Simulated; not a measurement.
# Cu4Fe4Se8S, a composed functional: a self-consistent calculation at fixed positions

Program: an electronic-structure code (development build), plane waves with its own PAW datasets. The cell is a crystal's, with a point defect. It was generated, and needn't be a real material.

## Input

Lengths are in Å, energies in eV and positions fractional. Keys for the starting density, mixing and convergence are left out.

```yaml
crystal:
  lattice:
    - [5.752276, 0.104768, -0.004746]
    - [0.104768, 5.713525, 0.048446]
    - [-0.009482, 0.096795, 11.219534]
  atoms:
    - { symbol: Cu, position: [0.000697, 0.999459, 0.998806], spin: 1.0 }
    - { symbol: Cu, position: [0.997113, 0.994862, 0.49959], spin: 1.0 }
    - { symbol: Cu, position: [0.001714, 0.998025, 0.254563], spin: 1.0 }
    - { symbol: Cu, position: [0.994641, 0.996709, 0.749855], spin: 1.0 }
    - { symbol: Fe, position: [0.005657, 0.500594, 4.0e-05], spin: 4.0 }
    - { symbol: Fe, position: [0.49341, 0.0069, 0.000592], spin: 4.0 }
    - { symbol: Fe, position: [0.00015, 0.499859, 0.500988], spin: 4.0 }
    - { symbol: Fe, position: [0.495367, 0.996936, 0.500219], spin: 4.0 }
    - { symbol: Se, position: [0.255279, 0.260571, 0.121493] }
    - { symbol: Se, position: [0.258101, 0.750867, 0.876717] }
    - { symbol: Se, position: [0.753592, 0.742533, 0.124476] }
    - { symbol: Se, position: [0.73816, 0.245494, 0.871658] }
    - { symbol: Se, position: [0.248178, 0.739756, 0.372037] }
    - { symbol: Se, position: [0.255191, 0.251156, 0.623496] }
    - { symbol: Se, position: [0.746105, 0.255145, 0.373914] }
    - { symbol: Se, position: [0.741969, 0.746022, 0.624444] }
    - { symbol: S, position: [0.678026, 0.231917, 0.171628] }
kpoints:
  mp_grid: { grid: [3, 3, 2], shift: [0.5, 0.0, 0.0] }
magnetization:
  spin_polarized: true
scf:
  occupations: { method: methfessel_paxton, width: 0.024 }
hamiltonian:
  pseudopotentials: { kind: paw }
  xc: { exchange: { b88: 0.55, slater: 0.45 }, correlation: pbe }
basis:
  ecutwfc: 420
```

## Result

- Free energy: -88352.9941 eV per cell, -5197.2349 eV per atom (its zero depends on the PAW datasets)
- Energy extrapolated to zero smearing: -88352.9942 eV per cell
- Valence electrons: 274
- k-points at the start of the run: 10
- Spin: collinear

Electrons near each atom are the smooth valence density's integral over a sphere (radii in Å: Cu 1.40, Fe 1.40, Se 1.40, S 1.32). The spheres may overlap, only waves up to 11 Å⁻¹ are summed, and the values aren't ionic charges. The spin moments are the program's own, from other spheres that don't overlap.

| Atom | Electrons | Spin moment, μB |
|---|---|---|
| Cu 1 | 18.61 | -0.01 |
| Cu 2 | 18.60 | 0.01 |
| Cu 3 | 18.59 | 0.01 |
| Cu 4 | 18.45 | 0.00 |
| Fe 5 | 15.35 | 2.99 |
| Fe 6 | 15.45 | -2.89 |
| Fe 7 | 15.34 | -3.01 |
| Fe 8 | 15.31 | 3.08 |
| Se 9 | 15.11 | 0.00 |
| Se 10 | 15.02 | -0.01 |
| Se 11 | 15.01 | 0.01 |
| Se 12 | 14.99 | -0.01 |
| Se 13 | 15.02 | 0.02 |
| Se 14 | 15.02 | 0.01 |
| Se 15 | 15.13 | 0.02 |
| Se 16 | 15.02 | 0.01 |
| S 17 | 5.29 | 0.05 |

Long-wave Fourier components of the smooth valence density, as its integral over the cell times exp(-iG·r), in electrons:

| h k l | d, Å | Re | Im |
|---|---|---|---|
| 0 0 1 | 11.218 | 2.43 | -4.78 |
| 1 0 0 | 5.749 | 64.5 | 3.28 |
| 0 1 0 | 5.710 | 67.3 | -3.68 |
| 0 0 2 | 5.609 | 54.5 | -2.90 |
| 0 1 1 | 5.124 | -3.23 | -1.48 |
| 1 0 -1 | 5.121 | -4.27 | 0.27 |
| 1 0 1 | 5.112 | 0.64 | 0.46 |
| 0 1 -1 | 5.054 | 3.59 | -4.67 |
| 1 1 0 | 4.128 | 16.0 | 5.63 |
| 0 1 2 | 4.036 | -3.37 | 3.63 |
| 1 0 -2 | 4.019 | -1.97 | -6.44 |
| 1 0 2 | 4.011 | 3.78 | -2.54 |
| 1 -1 0 | 3.979 | 9.46 | -3.01 |
| 0 1 -2 | 3.968 | 2.78 | -0.33 |

This state isn't known to be the ground state.
